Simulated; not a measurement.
# Cu4Ca2S4, r2SCAN: a self-consistent calculation at fixed positions

Program: an electronic-structure code (development build), plane waves with its own PAW datasets. The cell matches entry 4001658 of the Crystallography Open Database, at 1.002 times its volume per atom.

## Input

Lengths are in Å, energies in eV and positions fractional. Keys for the starting density, mixing and convergence are left out.

```yaml
crystal:
  lattice:
    - [1.97138333, 3.414536, 0.0]
    - [5.91415, -3.414536, 0.0]
    - [0.0, 0.0, 6.52758044]
  atoms:
    - { symbol: Cu, position: [0.0, 0.3333, 0.37649] }
    - { symbol: Cu, position: [0.5, 0.8333, 0.37649] }
    - { symbol: Cu, position: [0.0, 0.6667, 0.62351] }
    - { symbol: Cu, position: [0.5, 0.1667, 0.62351] }
    - { symbol: Ca, position: [0.0, 0.0, 0.0] }
    - { symbol: Ca, position: [0.5, 0.5, 0.0] }
    - { symbol: S, position: [0.0, 0.3333, 0.7463] }
    - { symbol: S, position: [0.5, 0.8333, 0.7463] }
    - { symbol: S, position: [0.0, 0.6667, 0.2537] }
    - { symbol: S, position: [0.5, 0.1667, 0.2537] }
kpoints:
  mp_grid: { grid: [5, 3, 3], shift: [0.0, 0.0, 0.5] }
magnetization:
  spin_polarized: false
scf:
  occupations: { method: fermi_dirac }
hamiltonian:
  pseudopotentials: { kind: paw }
  xc: r2scan
basis:
  ecutwfc: 500
```

## Result

- Free energy: -33802.5056 eV per cell, -3380.2506 eV per atom (its zero depends on the PAW datasets)
- Energy extrapolated to zero smearing: -33802.5056 eV per cell
- Valence electrons: 120
- k-points at the start of the run: 15
- Spin: not polarised

Electrons near each atom are the smooth valence density's integral over a sphere (radii in Å: Cu 1.40, Ca 1.40, S 1.32). The spheres may overlap, only waves up to 11 Å⁻¹ are summed, and the values aren't ionic charges.

| Atom | Electrons |
|---|---|
| Cu 1 | 18.57 |
| Cu 2 | 18.57 |
| Cu 3 | 18.57 |
| Cu 4 | 18.57 |
| Ca 5 | 8.48 |
| Ca 6 | 8.48 |
| S 7 | 5.50 |
| S 8 | 5.50 |
| S 9 | 5.50 |
| S 10 | 5.50 |

Long-wave Fourier components of the smooth valence density, as its integral over the cell times exp(-iG·r), in electrons:

| h k l | d, Å | Re | Im |
|---|---|---|---|
| 0 0 1 | 6.528 | -34.3 | 0.00 |
| 0 2 0 | 3.414 | -24.9 | 0.00 |
| 1 1 0 | 3.414 | -24.8 | 0.00 |
| 1 -1 0 | 3.414 | -24.8 | 0.00 |
| 0 0 2 | 3.264 | 0.95 | 0.00 |
| 0 2 1 | 3.026 | 58.5 | 0.00 |
| 0 2 -1 | 3.026 | 6.00 | 0.00 |
| 1 -1 1 | 3.026 | 58.5 | 0.00 |
| 1 -1 -1 | 3.026 | 5.97 | 0.00 |
| 1 1 1 | 3.026 | 5.97 | 0.00 |
| 1 1 -1 | 3.026 | 58.5 | 0.00 |
| 0 2 2 | 2.359 | -33.0 | 0.00 |
| 0 2 -2 | 2.359 | 55.9 | 0.00 |
| 1 -1 2 | 2.359 | -33.0 | 0.00 |

This state isn't known to be the ground state.
